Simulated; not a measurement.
# La2Ru4, a composed functional: a self-consistent calculation at fixed positions

Program: an electronic-structure code (development build), plane waves with its own PAW datasets. The cell is a known structure type with other elements put in, at an estimated volume. It was generated, and needn't be a real material.

## Input

Lengths are in Å, energies in eV and positions fractional. Keys for the starting density, mixing and convergence are left out.

```yaml
crystal:
  lattice:
    - [0.0, 3.820984, 3.820984]
    - [3.820984, 0.0, 3.820984]
    - [3.820984, 3.820984, 0.0]
  atoms:
    - { symbol: La, position: [0.0, 0.0, 0.0] }
    - { symbol: La, position: [0.25, 0.25, 0.25] }
    - { symbol: Ru, position: [0.625, 0.625, 0.625] }
    - { symbol: Ru, position: [0.125, 0.625, 0.625] }
    - { symbol: Ru, position: [0.625, 0.625, 0.125] }
    - { symbol: Ru, position: [0.625, 0.125, 0.625] }
kpoints:
  mp_grid: { grid: [4, 4, 4], shift: [0.0, 0.0, 0.0] }
magnetization:
  spin_polarized: false
scf:
  occupations: { method: fermi_dirac, width: 0.0173 }
  lower_state_search: "off"
hamiltonian:
  pseudopotentials: { kind: paw }
  xc: { exchange: r2scan, correlation: pbesol }
basis:
  ecutwfc: 500
```

## Result

- Free energy: -36143.3806 eV per cell, -6023.8968 eV per atom (its zero depends on the PAW datasets)
- Energy extrapolated to zero smearing: -36143.3770 eV per cell
- Valence electrons: 86
- k-points at the start of the run: 8
- Spin: not polarised

Electrons near each atom are the smooth valence density's integral over a sphere (radii in Å: La 1.40, Ru 1.40). The spheres may overlap, only waves up to 11 Å⁻¹ are summed, and the values aren't ionic charges.

| Atom | Electrons |
|---|---|
| La 1 | 8.41 |
| La 2 | 8.41 |
| Ru 3 | 15.28 |
| Ru 4 | 15.28 |
| Ru 5 | 15.28 |
| Ru 6 | 15.28 |

Long-wave Fourier components of the smooth valence density, as its integral over the cell times exp(-iG·r), in electrons:

| h k l | d, Å | Re | Im |
|---|---|---|---|
| 0 1 0 | 4.412 | -11.1 | 11.1 |
| 1 0 0 | 4.412 | -11.1 | 11.1 |
| 0 0 1 | 4.412 | -11.1 | 11.1 |
| 1 1 1 | 4.412 | -11.1 | -11.1 |
| 1 -1 0 | 2.702 | 6.34 | 0.00 |
| 0 1 -1 | 2.702 | 6.34 | 0.00 |
| 1 0 -1 | 2.702 | 6.34 | 0.00 |
| 1 2 1 | 2.702 | 6.34 | 0.00 |
| 2 1 1 | 2.702 | 6.34 | 0.00 |
| 1 1 2 | 2.702 | 6.34 | 0.00 |
| 0 2 1 | 2.304 | 12.4 | 12.4 |
| 1 1 -1 | 2.304 | 12.4 | -12.4 |
| 1 2 0 | 2.304 | 12.4 | 12.4 |
| 1 -1 1 | 2.304 | 12.4 | -12.4 |

This state isn't known to be the ground state.
